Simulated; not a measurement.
# Cr2P2, PBE +U: a self-consistent calculation at fixed positions

Program: an electronic-structure code (development build), plane waves with its own PAW datasets. The cell is a known structure type with other elements put in, at an estimated volume. It was generated, and needn't be a real material.

## Input

Lengths are in Å, energies in eV and positions fractional. Keys for the starting density, mixing and convergence are left out.

```yaml
crystal:
  lattice:
    - [4.90241581, 2.45120791, 2.45120791]
    - [2.45120791, 4.90241581, 2.45120791]
    - [2.45120791, 2.45120791, 4.90241581]
  atoms:
    - { symbol: Cr, position: [0.0, 0.0, 0.0], spin: 3.0 }
    - { symbol: Cr, position: [0.5, 0.5, 0.5], spin: 3.0 }
    - { symbol: P, position: [0.25, 0.25, 0.25] }
    - { symbol: P, position: [0.75, 0.75, 0.75] }
kpoints:
  mp_grid: { grid: [6, 6, 6], shift: [0.0, 0.0, 0.0] }
magnetization:
  spin_polarized: true
scf:
  occupations: { method: fermi_dirac }
hamiltonian:
  pseudopotentials: { kind: paw }
  xc: pbe
  hubbard:
    projectors: all-electron-ortho-atomic
    sites: [{ species: Cr, l: d, u_eff: 4.92 }]
basis:
  ecutwfc: 420
```

## Result

- Free energy: -8261.6652 eV per cell, -2065.4163 eV per atom (its zero depends on the PAW datasets)
- Energy extrapolated to zero smearing: -8261.6401 eV per cell
- Valence electrons: 38
- k-points at the start of the run: 32
- Spin: collinear
- Total spin moment of the cell: about 6.2 μB

Electrons near each atom are the smooth valence density's integral over a sphere (radii in Å: Cr 1.40, P 1.39). The spheres may overlap, only waves up to 11 Å⁻¹ are summed, and the values aren't ionic charges. The spin moments are the program's own, from other spheres that don't overlap.

| Atom | Electrons | Spin moment, μB |
|---|---|---|
| Cr 1 | 13.46 | 3.21 |
| Cr 2 | 13.46 | 3.21 |
| P 3 | 4.84 | -0.38 |
| P 4 | 4.84 | -0.38 |

Long-wave Fourier components of the smooth valence density, as the integral over the cell of the density times exp(-iG·r), in electrons:

| h k l | d, Å | Re | Im |
|---|---|---|---|
| 2 2 2 | 2.830 | 14.9 | 0.00 |
| 1 0 1 | 2.830 | 14.9 | 0.00 |
| 1 1 0 | 2.830 | 14.9 | 0.00 |
| 0 1 1 | 2.830 | 14.9 | 0.00 |
| 1 1 2 | 2.451 | 18.2 | 0.00 |
| 1 2 1 | 2.451 | 18.2 | 0.00 |
| 2 1 1 | 2.451 | 18.2 | 0.00 |
| 2 3 3 | 1.733 | 11.2 | 0.00 |
| 3 2 3 | 1.733 | 11.2 | 0.00 |
| 3 3 2 | 1.733 | 11.2 | 0.00 |
| 0 1 -1 | 1.733 | 11.2 | 0.00 |
| 1 0 -1 | 1.733 | 11.2 | 0.00 |
| 1 -1 0 | 1.733 | 11.2 | 0.00 |
| 3 3 4 | 1.478 | 9.26 | 0.00 |

This state isn't known to be the ground state.
